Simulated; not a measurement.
# Fe2F4SrRh, r2SCAN +U: a self-consistent calculation at fixed positions

Program: an electronic-structure code (development build), plane waves with its own PAW datasets. The cell is a stack of two films. It was generated, and needn't be a real material.

## Input

Lengths are in Å, energies in eV and positions fractional. Keys for the starting density, mixing and convergence are left out.

```yaml
crystal:
  lattice:
    - [4.153944, -0.056894, -0.029535]
    - [-0.047426, 3.416051, 0.055605]
    - [-0.060387, 0.136386, 8.524731]
  atoms:
    - { symbol: Fe, position: [0.530691, 0.663088, 0.532274] }
    - { symbol: Fe, position: [0.018343, 0.163624, 0.236785] }
    - { symbol: F, position: [0.821059, 0.675727, 0.115335] }
    - { symbol: F, position: [0.326646, 0.161397, 0.052934] }
    - { symbol: F, position: [0.220851, 0.662423, 0.354592] }
    - { symbol: F, position: [0.73193, 0.174127, 0.413044] }
    - { symbol: Sr, position: [0.860083, 0.760451, 0.895137] }
    - { symbol: Rh, position: [0.366948, 0.252037, 0.699183] }
kpoints:
  mp_grid: { grid: [4, 5, 2], shift: [0.0, 0.0, 0.0] }
magnetization:
  spin_polarized: true
scf:
  occupations: { method: fermi_dirac }
hamiltonian:
  pseudopotentials: { kind: paw }
  xc: r2scan
  hubbard: { projectors: atomic, sites: [{ species: Fe, l: d, u_eff: 5.69 }] }
basis:
  ecutwfc: 500
```

## Result

- Free energy: -22178.7449 eV per cell, -2772.3431 eV per atom (its zero depends on the PAW datasets)
- Energy extrapolated to zero smearing: -22178.7274 eV per cell
- Valence electrons: 87
- k-points at the start of the run: 22
- Spin: collinear
- Total spin moment of the cell: about -0.9 μB

Electrons near each atom are the smooth valence density's integral over a sphere (radii in Å: Fe 1.40, F 0.96, Sr 1.40, Rh 1.40). The spheres may overlap, only waves up to 11 Å⁻¹ are summed, and the values aren't ionic charges. The spin moments are the program's own, from other spheres that don't overlap.

| Atom | Electrons | Spin moment, μB |
|---|---|---|
| Fe 1 | 15.71 | -3.44 |
| Fe 2 | 15.28 | 3.42 |
| F 3 | 6.87 | 0.03 |
| F 4 | 6.72 | 0.01 |
| F 5 | 6.78 | -0.01 |
| F 6 | 6.79 | 0.01 |
| Sr 7 | 8.45 | -0.01 |
| Rh 8 | 16.49 | -0.60 |

Long-wave Fourier components of the smooth valence density, as its integral over the cell times exp(-iG·r), in electrons:

| h k l | d, Å | Re | Im |
|---|---|---|---|
| 0 0 1 | 8.521 | -10.1 | -7.03 |
| 0 0 2 | 4.260 | -3.18 | -7.83 |
| 1 0 0 | 4.152 | -4.69 | -3.88 |
| 1 0 -1 | 3.753 | 13.5 | 23.6 |
| 1 0 1 | 3.713 | 22.1 | -20.3 |
| 0 1 0 | 3.414 | 0.21 | -6.53 |
| 0 1 1 | 3.204 | 6.03 | -7.86 |
| 0 1 -1 | 3.135 | 8.38 | 3.04 |
| 1 0 -2 | 2.994 | -11.5 | 1.55 |
| 1 0 2 | 2.954 | -21.9 | 20.3 |
| 0 0 3 | 2.840 | 0.34 | -1.43 |
| 0 1 2 | 2.707 | -12.6 | 21.8 |
| 1 -1 0 | 2.673 | 20.3 | 2.51 |
| 0 1 -2 | 2.623 | -0.73 | 17.7 |

This state isn't known to be the ground state.
